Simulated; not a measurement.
# H8Na2Ga2, PBE: a self-consistent calculation at fixed positions

Program: an electronic-structure code (development build), plane waves with its own PAW datasets. The cell is a slab in vacuum. It was generated, and needn't be a real material.

## Input

Lengths are in Å, energies in eV and positions fractional. Keys for the starting density, mixing and convergence are left out.

```yaml
crystal:
  lattice:
    - [4.827131, 0.0, 0.0]
    - [-0.028566, 7.16172, 0.0]
    - [0.0, 0.0, 14.574414]
  atoms:
    - { symbol: H, position: [0.206401, 0.755624, 0.054433] }
    - { symbol: H, position: [0.876931, 0.248004, 0.273255] }
    - { symbol: H, position: [0.192009, 0.251416, 0.064613] }
    - { symbol: H, position: [0.896012, 0.748261, 0.262112] }
    - { symbol: H, position: [0.373968, 0.567114, 0.227791] }
    - { symbol: H, position: [0.715041, 0.073072, 0.10226] }
    - { symbol: H, position: [0.715499, 0.427424, 0.101655] }
    - { symbol: H, position: [0.365879, 0.923043, 0.22808] }
    - { symbol: Na, position: [0.67747, 0.750272, 0.117497] }
    - { symbol: Na, position: [0.40969, 0.246772, 0.214876] }
    - { symbol: Ga, position: [0.236489, 0.748263, 0.280078] }
    - { symbol: Ga, position: [0.853562, 0.256123, 0.051586] }
kpoints:
  mp_grid: { grid: [4, 3, 1], shift: [0.0, 0.5, 0.0] }
magnetization:
  spin_polarized: false
scf:
  occupations: { method: fermi_dirac }
  lower_state_search: "off"
hamiltonian:
  pseudopotentials: { kind: paw }
  xc: pbe
basis:
  ecutwfc: 420
```

## Result

- Free energy: -10661.3189 eV per cell, -888.4432 eV per atom (its zero depends on the PAW datasets)
- Energy extrapolated to zero smearing: -10661.3153 eV per cell
- Valence electrons: 52
- k-points at the start of the run: 7
- Spin: not polarised

Electrons near each atom are the smooth valence density's integral over a sphere (radii in Å: H 0.66, Na 1.40, Ga 1.40). The spheres may overlap, only waves up to 11 Å⁻¹ are summed, and the values aren't ionic charges.

| Atom | Electrons |
|---|---|
| H 1 | 0.53 |
| H 2 | 0.53 |
| H 3 | 0.64 |
| H 4 | 0.64 |
| H 5 | 0.65 |
| H 6 | 0.65 |
| H 7 | 0.67 |
| H 8 | 0.67 |
| Na 9 | 8.20 |
| Na 10 | 8.20 |
| Ga 11 | 12.11 |
| Ga 12 | 12.14 |

Long-wave Fourier components of the smooth valence density, as the integral over the cell of the density times exp(-iG·r), in electrons:

| h k l | d, Å | Re | Im |
|---|---|---|---|
| 0 0 1 | 14.574 | 21.6 | -37.0 |
| 0 0 2 | 7.287 | -10.2 | -18.0 |
| 0 1 0 | 7.162 | -0.39 | 0.00 |
| 0 1 1 | 6.428 | 5.11 | -9.16 |
| 0 1 -1 | 6.428 | -5.76 | -9.39 |
| 0 1 2 | 5.108 | -7.12 | -12.1 |
| 0 1 -2 | 5.108 | 6.49 | -12.3 |
| 0 0 3 | 4.858 | 2.74 | 0.16 |
| 1 0 0 | 4.827 | -1.80 | 0.45 |
| 1 0 1 | 4.582 | -4.73 | 18.7 |
| 1 0 -1 | 4.582 | 8.76 | 8.23 |
| 1 0 2 | 4.024 | 22.9 | 22.4 |
| 1 0 -2 | 4.024 | -3.87 | 16.4 |
| 0 1 3 | 4.020 | -7.48 | 0.08 |

This state isn't known to be the ground state.
